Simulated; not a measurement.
# ScNi5, PBE: a self-consistent calculation at fixed positions

Program: an electronic-structure code (development build), plane waves with its own PAW datasets. The cell is strained, with displaced atoms. It was generated, and needn't be a real material.

## Input

Lengths are in Å, energies in eV and positions fractional. Keys for the starting density, mixing and convergence are left out.

```yaml
crystal:
  lattice:
    - [2.411509, 4.21649, 0.049045]
    - [-2.367575, 4.191125, 0.068888]
    - [-0.01574, 0.054011, 3.974923]
  atoms:
    - { symbol: Sc, position: [0.958581, 0.991563, 0.022504] }
    - { symbol: Ni, position: [0.489846, 0.473957, 0.457936] }
    - { symbol: Ni, position: [0.474315, 0.01573, 0.437566] }
    - { symbol: Ni, position: [0.943606, 0.554488, 0.484769] }
    - { symbol: Ni, position: [0.348116, 0.281786, 0.020306] }
    - { symbol: Ni, position: [0.612853, 0.636462, 0.942367] }
kpoints:
  mp_grid: { grid: [4, 4, 5], shift: [0.0, 0.0, 0.5] }
magnetization:
  spin_polarized: false
scf:
  occupations: { method: fermi_dirac }
  lower_state_search: "off"
hamiltonian:
  pseudopotentials: { kind: paw }
  xc: pbe
basis:
  ecutwfc: 420
```

## Result

- Free energy: -31334.7339 eV per cell, -5222.4557 eV per atom (its zero depends on the PAW datasets)
- Energy extrapolated to zero smearing: -31334.5904 eV per cell
- Valence electrons: 101
- k-points at the start of the run: 42
- Spin: not polarised

Electrons near each atom are the smooth valence density's integral over a sphere (radii in Å: Sc 1.40, Ni 1.38). The spheres may overlap, only waves up to 11 Å⁻¹ are summed, and the values aren't ionic charges.

| Atom | Electrons |
|---|---|
| Sc 1 | 9.50 |
| Ni 2 | 18.02 |
| Ni 3 | 18.33 |
| Ni 4 | 17.86 |
| Ni 5 | 18.22 |
| Ni 6 | 17.89 |

Long-wave Fourier components of the smooth valence density, as the integral over the cell of the density times exp(-iG·r), in electrons:

| h k l | d, Å | Re | Im |
|---|---|---|---|
| 1 1 0 | 4.202 | -18.8 | 0.62 |
| 1 0 0 | 4.173 | -29.1 | 1.42 |
| 0 1 0 | 4.135 | -19.6 | -1.88 |
| 0 0 1 | 3.974 | -6.89 | -8.91 |
| 1 1 1 | 2.928 | 16.6 | 0.40 |
| 0 1 1 | 2.896 | 2.32 | -8.45 |
| 1 0 1 | 2.887 | -3.64 | 0.96 |
| 1 0 -1 | 2.869 | 6.03 | -6.79 |
| 1 1 -1 | 2.848 | 2.99 | -6.27 |
| 0 1 -1 | 2.836 | 13.8 | -0.32 |
| 2 1 0 | 2.428 | 12.9 | 8.45 |
| 1 2 0 | 2.406 | 12.2 | 8.01 |
| 1 -1 0 | 2.389 | 18.7 | -14.0 |
| 2 2 0 | 2.101 | 23.3 | -2.05 |

This state isn't known to be the ground state. Spin polarisation was switched off, and a magnetic state may lie much lower.
